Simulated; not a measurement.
# Tl2Ru4B2C2, a composed functional: a self-consistent calculation at fixed positions

Program: an electronic-structure code (development build), plane waves with its own PAW datasets. The cell is a known structure type with other elements put in, at an estimated volume. It was generated, and needn't be a real material.

## Input

Lengths are in Å, energies in eV and positions fractional. Keys for the starting density, mixing and convergence are left out.

```yaml
crystal:
  lattice:
    - [3.642498, 0.0, 0.0]
    - [1.821249, -5.263552, 0.0]
    - [0.0, 0.0, -6.806621]
  atoms:
    - { symbol: Tl, position: [0.04809, 0.90382, 0.75] }
    - { symbol: Tl, position: [0.95191, 0.09618, 0.25] }
    - { symbol: Ru, position: [0.66488, 0.67024, 0.44238] }
    - { symbol: Ru, position: [0.33512, 0.32976, 0.94238] }
    - { symbol: Ru, position: [0.33512, 0.32976, 0.55762] }
    - { symbol: Ru, position: [0.66488, 0.67024, 0.05762] }
    - { symbol: B, position: [0.76927, 0.46146, 0.75] }
    - { symbol: B, position: [0.23073, 0.53854, 0.25] }
    - { symbol: C, position: [0.5, 0.0, 0.0] }
    - { symbol: C, position: [0.5, 0.0, 0.5] }
kpoints:
  mp_grid: { grid: [5, 4, 3], shift: [0.0, 0.5, 0.0] }
magnetization:
  spin_polarized: false
scf:
  occupations: { method: fermi_dirac }
  lower_state_search: "off"
hamiltonian:
  pseudopotentials: { kind: paw }
  xc: { exchange: { rpw86: 0.16, slater: 0.84 }, correlation: lda }
basis:
  ecutwfc: 420
```

## Result

- Free energy: -46401.3347 eV per cell, -4640.1335 eV per atom (its zero depends on the PAW datasets)
- Energy extrapolated to zero smearing: -46401.2208 eV per cell
- Valence electrons: 104
- k-points at the start of the run: 20
- Spin: not polarised

Electrons near each atom are the smooth valence density's integral over a sphere (radii in Å: Tl 1.40, Ru 1.40, B 1.15, C 1.06). The spheres may overlap, only waves up to 11 Å⁻¹ are summed, and the values aren't ionic charges.

| Atom | Electrons |
|---|---|
| Tl 1 | 11.40 |
| Tl 2 | 11.40 |
| Ru 3 | 15.73 |
| Ru 4 | 15.73 |
| Ru 5 | 15.73 |
| Ru 6 | 15.73 |
| B 7 | 2.70 |
| B 8 | 2.70 |
| C 9 | 4.27 |
| C 10 | 4.27 |

Long-wave Fourier components of the smooth valence density, as its integral over the cell times exp(-iG·r), in electrons:

| h k l | d, Å | Re | Im |
|---|---|---|---|
| 0 1 0 | 5.264 | -6.58 | 0.00 |
| 0 1 1 | 4.164 | 5.72 | 0.00 |
| 0 1 -1 | 4.164 | -5.72 | 0.00 |
| 1 0 0 | 3.442 | -11.9 | 0.00 |
| 1 1 0 | 3.442 | -11.9 | 0.00 |
| 0 0 2 | 3.403 | 18.5 | 0.00 |
| 1 0 1 | 3.072 | 13.4 | 0.00 |
| 1 0 -1 | 3.072 | -13.4 | 0.00 |
| 1 1 1 | 3.072 | -13.4 | 0.00 |
| 1 1 -1 | 3.072 | 13.4 | 0.00 |
| 0 1 2 | 2.858 | -17.2 | 0.00 |
| 0 1 -2 | 2.858 | -17.2 | 0.00 |
| 0 2 0 | 2.632 | -8.45 | 0.00 |
| 1 2 0 | 2.527 | 34.8 | 0.00 |

This state isn't known to be the ground state.
